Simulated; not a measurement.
# O2S2La2Cu2, r2SCAN: a self-consistent calculation at fixed positions

Program: an electronic-structure code (development build), plane waves with its own PAW datasets. The cell is a slab in vacuum. It was generated, and needn't be a real material.

## Input

Lengths are in Å, energies in eV and positions fractional. Keys for the starting density, mixing and convergence are left out.

```yaml
crystal:
  lattice:
    - [8.495972, 0.0, 0.0]
    - [-0.032454, -4.078048, 0.0]
    - [0.0, 0.0, 19.18852908]
  atoms:
    - { symbol: O, position: [0.979006, 0.725547, 0.55702702] }
    - { symbol: O, position: [0.989794, 0.243318, 0.44622872] }
    - { symbol: S, position: [0.644904, 0.265364, 0.55449485] }
    - { symbol: S, position: [0.330124, 0.740486, 0.4476263] }
    - { symbol: La, position: [0.140141, 0.24755, 0.55557712] }
    - { symbol: La, position: [0.847898, 0.758181, 0.44297299] }
    - { symbol: Cu, position: [0.490465, 0.73633, 0.550393] }
    - { symbol: Cu, position: [0.497263, 0.238898, 0.4499774] }
kpoints:
  mp_grid: { grid: [2, 5, 1], shift: [0.0, 0.5, 0.0] }
magnetization:
  spin_polarized: false
scf:
  occupations: { method: fermi_dirac }
  lower_state_search: "off"
hamiltonian:
  pseudopotentials: { kind: paw }
  xc: r2scan
efield:
  axis: 3
  dipole_correction: true
  amplitude: -0.171
basis:
  ecutwfc: 500
```

## Result

- Free energy: -28747.3811 eV per cell, -3593.4226 eV per atom (its zero depends on the PAW datasets)
- Energy extrapolated to zero smearing: -28747.3686 eV per cell
- Valence electrons: 84
- k-points at the start of the run: 6
- Spin: not polarised

Electrons near each atom are the smooth valence density's integral over a sphere (radii in Å: O 0.95, S 1.32, La 1.40, Cu 1.40). The spheres may overlap, only waves up to 11 Å⁻¹ are summed, and the values aren't ionic charges.

| Atom | Electrons |
|---|---|
| O 1 | 5.60 |
| O 2 | 5.64 |
| S 3 | 5.27 |
| S 4 | 5.26 |
| La 5 | 8.11 |
| La 6 | 8.14 |
| Cu 7 | 18.43 |
| Cu 8 | 18.37 |

Long-wave Fourier components of the smooth valence density, as its integral over the cell times exp(-iG·r), in electrons:

| h k l | d, Å | Re | Im |
|---|---|---|---|
| 0 0 1 | 19.189 | -78.3 | 0.19 |
| 0 0 2 | 9.594 | 62.5 | -0.30 |
| 1 0 0 | 8.496 | -19.6 | -0.30 |
| 1 0 1 | 7.768 | 20.4 | 0.26 |
| 1 0 -1 | 7.768 | 17.0 | 0.42 |
| 0 0 3 | 6.396 | -40.5 | 0.27 |
| 1 0 2 | 6.361 | -19.4 | -0.30 |
| 1 0 -2 | 6.361 | -13.4 | -0.57 |
| 1 0 3 | 5.110 | 16.3 | 0.38 |
| 1 0 -3 | 5.110 | 8.98 | 0.71 |
| 0 0 4 | 4.797 | 16.6 | -0.12 |
| 2 0 0 | 4.248 | 37.0 | 3.91 |
| 1 0 4 | 4.177 | -11.5 | -0.43 |
| 1 0 -4 | 4.177 | -4.23 | -0.78 |

This state isn't known to be the ground state.
